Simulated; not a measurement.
# Ag2Br4, HSE06: a self-consistent calculation at fixed positions

Program: an electronic-structure code (development build), plane waves with its own PAW datasets. The cell is a known structure type with other elements put in, at an estimated volume. It was generated, and needn't be a real material.

## Input

Lengths are in Å, energies in eV and positions fractional. Keys for the starting density, mixing and convergence are left out.

```yaml
crystal:
  lattice:
    - [0.0, 4.128263, 4.128263]
    - [4.128263, 0.0, 4.128263]
    - [4.128263, 4.128263, 0.0]
  atoms:
    - { symbol: Ag, position: [0.0, 0.0, 0.0] }
    - { symbol: Ag, position: [0.25, 0.25, 0.25] }
    - { symbol: Br, position: [0.625, 0.625, 0.625] }
    - { symbol: Br, position: [0.125, 0.625, 0.625] }
    - { symbol: Br, position: [0.625, 0.625, 0.125] }
    - { symbol: Br, position: [0.625, 0.125, 0.625] }
kpoints:
  mp_grid: { grid: [2, 2, 2], shift: [0, 0, 0] }
magnetization:
  spin_polarized: false
scf:
  occupations: { method: fermi_dirac }
hamiltonian:
  pseudopotentials: { kind: paw }
  xc: hse06
basis:
  ecutwfc: 420
```

## Result

The hybrid ran on the mesh above. Its free energy and density were then corrected to a 4×4×4 mesh, by adding the change that a PBE run showed between the two meshes.

- Free energy: -26323.1509 eV per cell, -4387.1918 eV per atom (its zero depends on the PAW datasets)
- Valence electrons: 66
- k-points at the start of the run: 3
- Spin: not polarised

Electrons near each atom are the smooth valence density's integral over a sphere (radii in Å: Ag 1.40, Br 1.40). The spheres may overlap, only waves up to 11 Å⁻¹ are summed, and the values aren't ionic charges.

| Atom | Electrons |
|---|---|
| Ag 1 | 17.68 |
| Ag 2 | 17.68 |
| Br 3 | 6.06 |
| Br 4 | 6.06 |
| Br 5 | 6.06 |
| Br 6 | 6.06 |

Long-wave Fourier components of the smooth valence density, as its integral over the cell times exp(-iG·r), in electrons:

| h k l | d, Å | Re | Im |
|---|---|---|---|
| 0 0 1 | 4.767 | 8.84 | -8.84 |
| 0 1 0 | 4.767 | 8.84 | -8.84 |
| 1 0 0 | 4.767 | 8.84 | -8.84 |
| 1 1 1 | 4.767 | 8.84 | 8.84 |
| 0 1 -1 | 2.919 | 24.7 | 0.00 |
| 1 0 -1 | 2.919 | 24.7 | 0.00 |
| 1 1 2 | 2.919 | 24.7 | 0.00 |
| 1 -1 0 | 2.919 | 24.7 | 0.00 |
| 1 2 1 | 2.919 | 24.7 | 0.00 |
| 2 1 1 | 2.919 | 24.7 | 0.00 |
| 0 1 2 | 2.489 | 13.6 | 13.6 |
| 0 2 1 | 2.489 | 13.6 | 13.6 |
| 1 0 2 | 2.489 | 13.6 | 13.6 |
| 1 2 2 | 2.489 | 13.6 | -13.6 |

This state isn't known to be the ground state.
